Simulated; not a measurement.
# Cd6Tm2, PBE: a self-consistent calculation at fixed positions

Program: an electronic-structure code (development build), plane waves with its own PAW datasets. The cell matches entry 1524116 of the Crystallography Open Database, at 0.978 times its volume per atom.

## Input

Lengths are in Å, energies in eV and positions fractional. Keys for the starting density, mixing and convergence are left out.

```yaml
crystal:
  lattice:
    - [3.52569014, 5.26992148, 0.0]
    - [3.52569014, -5.26992148, 0.0]
    - [0.0, 0.0, -4.76015324]
  atoms:
    - { symbol: Cd, position: [0.8249, 0.1751, 0.75] }
    - { symbol: Cd, position: [0.1751, 0.8249, 0.25] }
    - { symbol: Cd, position: [0.3079, 0.1179, 0.75] }
    - { symbol: Cd, position: [0.6921, 0.8821, 0.25] }
    - { symbol: Cd, position: [0.1179, 0.3079, 0.25] }
    - { symbol: Cd, position: [0.8821, 0.6921, 0.75] }
    - { symbol: Tm, position: [0.3679, 0.6321, 0.75], spin: 2.0 }
    - { symbol: Tm, position: [0.6321, 0.3679, 0.25], spin: -2.0 }
kpoints:
  mp_grid: { grid: [3, 3, 4], shift: [0.0, 0.0, 0.0] }
magnetization:
  spin_polarized: true
scf:
  occupations: { method: tetrahedron }
hamiltonian:
  pseudopotentials: { kind: paw }
  xc: pbe
basis:
  ecutwfc: 420
```

## Result

- Free energy: -75351.6649 eV per cell, -9418.9581 eV per atom (its zero depends on the PAW datasets)
- Valence electrons: 166
- k-points at the start of the run: 12
- Spin: collinear
- Total spin moment of the cell: about 0.0 μB

Electrons near each atom are the smooth valence density's integral over a sphere (radii in Å: Cd 1.40, Tm 1.40). The spheres may overlap, only waves up to 11 Å⁻¹ are summed, and the values aren't ionic charges. The spin moments are the program's own, from other spheres that don't overlap.

| Atom | Electrons | Spin moment, μB |
|---|---|---|
| Cd 1 | 18.83 | 0.00 |
| Cd 2 | 18.83 | 0.00 |
| Cd 3 | 18.86 | 0.00 |
| Cd 4 | 18.86 | 0.00 |
| Cd 5 | 18.86 | 0.00 |
| Cd 6 | 18.86 | 0.00 |
| Tm 7 | 20.87 | 1.34 |
| Tm 8 | 20.87 | -1.34 |

Long-wave Fourier components of the smooth valence density, as its integral over the cell times exp(-iG·r), in electrons:

| h k l | d, Å | Re | Im |
|---|---|---|---|
| 0 1 0 | 5.861 | 2.20 | 0.00 |
| 1 0 0 | 5.861 | 2.20 | 0.00 |
| 1 -1 0 | 5.270 | 1.60 | 0.00 |
| 0 1 1 | 3.695 | -6.59 | 0.00 |
| 0 1 -1 | 3.695 | 6.59 | 0.00 |
| 1 0 1 | 3.695 | 6.59 | 0.00 |
| 1 0 -1 | 3.695 | -6.59 | 0.00 |
| 1 -1 1 | 3.532 | -2.80 | 0.00 |
| 1 -1 -1 | 3.532 | 2.80 | 0.00 |
| 1 1 0 | 3.526 | 10.9 | 0.00 |
| 1 -2 0 | 3.145 | -4.63 | 0.00 |
| 2 -1 0 | 3.145 | -4.63 | 0.00 |
| 0 2 0 | 2.930 | -35.8 | 0.00 |
| 2 0 0 | 2.930 | -35.8 | 0.00 |

This state isn't known to be the ground state. An open f shell has many self-consistent states, and a run often ends in a higher one.
